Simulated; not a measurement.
# F3KMn, PBE0: a self-consistent calculation at fixed positions

Program: an electronic-structure code (development build), plane waves with its own PAW datasets. The cell matches entry 2102560 of the Crystallography Open Database, at 1.010 times its volume per atom.

## Input

Lengths are in Å, energies in eV and positions fractional. Keys for the starting density, mixing and convergence are left out.

```yaml
crystal:
  lattice:
    - [4.198308, 0.0, 0.0]
    - [0.0, 4.198308, 0.0]
    - [0.0, 0.0, 4.198308]
  atoms:
    - { symbol: F, position: [0.5, 0.0, 0.0], spin: 0.0 }
    - { symbol: F, position: [0.0, 0.5, 0.0], spin: 0.0 }
    - { symbol: F, position: [0.0, 0.0, 0.5], spin: 0.0 }
    - { symbol: K, position: [0.5, 0.5, 0.5], spin: 0.0 }
    - { symbol: Mn, position: [0.0, 0.0, 0.0], spin: 4.5 }
kpoints:
  mp_grid: { grid: [3, 3, 3], shift: [0, 0, 0] }
magnetization:
  spin_polarized: true
scf:
  occupations: { method: gaussian, width: 0.0668 }
hamiltonian:
  pseudopotentials: { kind: paw }
  xc: pbe0
basis:
  ecutwfc: 420
```

## Result

The hybrid ran on the mesh above. Its free energy and density were then corrected to a 4×4×4 mesh, by adding the change that a PBE run showed between the two meshes.

- Free energy: -7867.9032 eV per cell, -1573.5806 eV per atom (its zero depends on the PAW datasets)
- Valence electrons: 45
- k-points at the start of the run: 4
- Spin: collinear
- Total spin moment of the cell: about 5.0 μB

Electrons near each atom are the smooth valence density's integral over a sphere (radii in Å: F 0.96, K 1.40, Mn 1.40). The spheres may overlap, only waves up to 11 Å⁻¹ are summed, and the values aren't ionic charges. The spin moments are the program's own, from other spheres that don't overlap.

| Atom | Electrons | Spin moment, μB |
|---|---|---|
| F 1 | 6.76 | 0.06 |
| F 2 | 6.76 | 0.06 |
| F 3 | 6.76 | 0.06 |
| K 4 | 7.80 | 0.00 |
| Mn 5 | 14.18 | 4.26 |

Long-wave Fourier components of the smooth valence density, as its integral over the cell times exp(-iG·r), in electrons:

| h k l | d, Å | Re | Im |
|---|---|---|---|
| 0 0 1 | 4.198 | 11.9 | 0.00 |
| 0 1 0 | 4.198 | 11.9 | 0.00 |
| 1 0 0 | 4.198 | 11.9 | 0.00 |
| 0 1 1 | 2.969 | 9.74 | 0.00 |
| 0 1 -1 | 2.969 | 9.74 | 0.00 |
| 1 0 1 | 2.969 | 9.74 | 0.00 |
| 1 0 -1 | 2.969 | 9.74 | 0.00 |
| 1 1 0 | 2.969 | 9.74 | 0.00 |
| 1 -1 0 | 2.969 | 9.74 | 0.00 |
| 1 1 1 | 2.424 | -9.45 | 0.00 |
| 1 1 -1 | 2.424 | -9.45 | 0.00 |
| 1 -1 1 | 2.424 | -9.45 | 0.00 |
| 1 -1 -1 | 2.424 | -9.45 | 0.00 |
| 0 0 2 | 2.099 | 23.9 | 0.00 |

This state isn't known to be the ground state.
